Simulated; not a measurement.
# Se4Pb2Nb2, r2SCAN: a self-consistent calculation at fixed positions

Program: an electronic-structure code (development build), plane waves with its own PAW datasets. The cell is a known structure type with other elements put in, then strained and with its atoms displaced. It was generated, and needn't be a real material.

## Input

Lengths are in Å, energies in eV and positions fractional. Keys for the starting density, mixing and convergence are left out.

```yaml
crystal:
  lattice:
    - [4.084912, 0.018781, -0.021016]
    - [0.020219, 4.376286, -0.012307]
    - [-0.060332, -0.032819, 12.445423]
  atoms:
    - { symbol: Se, position: [0.998478, 0.508074, 0.277078] }
    - { symbol: Se, position: [0.47668, 0.496538, 0.768007] }
    - { symbol: Se, position: [0.987713, 0.51671, 0.71364] }
    - { symbol: Se, position: [0.491508, 0.483939, 0.240022] }
    - { symbol: Pb, position: [0.986147, 0.989801, 0.991794] }
    - { symbol: Pb, position: [0.49386, 0.023831, 0.510053] }
    - { symbol: Nb, position: [0.473203, 0.571921, 0.989423] }
    - { symbol: Nb, position: [0.005182, 0.491604, 0.498935] }
kpoints:
  mp_grid: { grid: [5, 4, 2], shift: [0.5, 0.0, 0.5] }
magnetization:
  spin_polarized: false
scf:
  occupations: { method: gaussian, width: 0.0329 }
  lower_state_search: "off"
hamiltonian:
  pseudopotentials: { kind: paw }
  xc: r2scan
basis:
  ecutwfc: 500
```

## Result

- Free energy: -54874.5872 eV per cell, -6859.3234 eV per atom (its zero depends on the PAW datasets)
- Energy extrapolated to zero smearing: -54874.5854 eV per cell
- Valence electrons: 118
- k-points at the start of the run: 20
- Spin: not polarised

Electrons near each atom are the smooth valence density's integral over a sphere (radii in Å: Se 1.40, Pb 1.40, Nb 1.40). The spheres may overlap, only waves up to 11 Å⁻¹ are summed, and the values aren't ionic charges.

| Atom | Electrons |
|---|---|
| Se 1 | 15.68 |
| Se 2 | 15.55 |
| Se 3 | 15.56 |
| Se 4 | 15.64 |
| Pb 5 | 12.15 |
| Pb 6 | 12.09 |
| Nb 7 | 11.03 |
| Nb 8 | 11.06 |

Long-wave Fourier components of the smooth valence density, as the integral over the cell of the density times exp(-iG·r), in electrons:

| h k l | d, Å | Re | Im |
|---|---|---|---|
| 0 0 1 | 12.445 | -3.44 | 2.03 |
| 0 0 2 | 6.222 | -9.62 | 1.20 |
| 0 1 0 | 4.376 | -49.5 | 3.14 |
| 0 0 3 | 4.148 | 7.55 | 6.77 |
| 0 1 -1 | 4.135 | 5.74 | 5.14 |
| 0 1 1 | 4.121 | 1.97 | 6.77 |
| 1 0 0 | 4.085 | 0.24 | -2.73 |
| 1 0 -1 | 3.892 | -5.70 | 0.25 |
| 1 0 1 | 3.869 | -4.88 | -1.16 |
| 0 1 -2 | 3.589 | 48.3 | 3.24 |
| 0 1 2 | 3.571 | 47.3 | 0.88 |
| 1 0 -2 | 3.430 | 0.88 | 1.63 |
| 1 0 2 | 3.399 | 2.33 | -1.12 |
| 0 0 4 | 3.111 | 65.2 | 1.39 |

This state isn't known to be the ground state.
